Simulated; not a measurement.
# K2OsCl6, a composed functional: a self-consistent calculation at fixed positions

Program: an electronic-structure code (development build), plane waves with its own PAW datasets. The cell is strained, with displaced atoms. It was generated, and needn't be a real material.

## Input

Lengths are in Å, energies in eV and positions fractional. Keys for the starting density, mixing and convergence are left out.

```yaml
crystal:
  lattice:
    - [0.075366, 4.858964, 4.754163]
    - [4.766456, 0.097682, 4.731847]
    - [4.945101, 5.015292, -0.080962]
  atoms:
    - { symbol: K, position: [0.253178, 0.247175, 0.249597] }
    - { symbol: K, position: [0.751446, 0.746265, 0.753094] }
    - { symbol: Os, position: [0.008679, 0.002465, 0.990703] }
    - { symbol: Cl, position: [0.75872, 0.23708, 0.239992] }
    - { symbol: Cl, position: [0.241316, 0.75303, 0.245621] }
    - { symbol: Cl, position: [0.248315, 0.753386, 0.762453] }
    - { symbol: Cl, position: [0.754851, 0.245413, 0.757037] }
    - { symbol: Cl, position: [0.235909, 0.235851, 0.757287] }
    - { symbol: Cl, position: [0.760908, 0.750838, 0.247868] }
kpoints:
  mp_grid: { grid: [4, 4, 3], shift: [0.0, 0.0, 0.5] }
magnetization:
  spin_polarized: false
scf:
  occupations: { method: fermi_dirac, width: 0.0264 }
  lower_state_search: "off"
hamiltonian:
  pseudopotentials: { kind: paw }
  xc: { exchange: { slater: 0.34, pbe: 0.66 }, correlation: lda }
basis:
  ecutwfc: 420
```

## Result

- Free energy: -20913.6860 eV per cell, -2323.7429 eV per atom (its zero depends on the PAW datasets)
- Energy extrapolated to zero smearing: -20913.6723 eV per cell
- Valence electrons: 76
- k-points at the start of the run: 26
- Spin: not polarised

Electrons near each atom are the smooth valence density's integral over a sphere (radii in Å: K 1.40, Os 1.40, Cl 1.28). The spheres may overlap, only waves up to 11 Å⁻¹ are summed, and the values aren't ionic charges.

| Atom | Electrons |
|---|---|
| K 1 | 7.80 |
| K 2 | 7.80 |
| Os 3 | 14.96 |
| Cl 4 | 6.27 |
| Cl 5 | 6.24 |
| Cl 6 | 6.28 |
| Cl 7 | 6.24 |
| Cl 8 | 6.35 |
| Cl 9 | 6.24 |

Long-wave Fourier components of the smooth valence density, as the integral over the cell of the density times exp(-iG·r), in electrons:

| h k l | d, Å | Re | Im |
|---|---|---|---|
| 0 0 1 | 5.735 | 15.1 | 0.70 |
| 1 1 1 | 5.608 | 16.0 | -0.07 |
| 1 0 0 | 5.496 | 14.8 | -0.65 |
| 0 1 0 | 5.461 | 14.5 | -0.12 |
| 1 0 1 | 4.883 | 9.59 | -0.06 |
| 0 1 1 | 4.812 | 9.61 | 0.37 |
| 1 1 0 | 4.782 | 9.59 | -1.25 |
| 1 1 2 | 3.521 | 13.2 | 0.59 |
| 0 1 -1 | 3.436 | 13.0 | -0.72 |
| 1 0 -1 | 3.429 | 13.0 | -1.16 |
| 2 1 1 | 3.398 | 13.0 | -1.58 |
| 1 2 1 | 3.357 | 13.0 | -0.83 |
| 1 -1 0 | 3.342 | 12.8 | -0.67 |
| 1 0 2 | 2.994 | 8.64 | 0.55 |

This state isn't known to be the ground state.
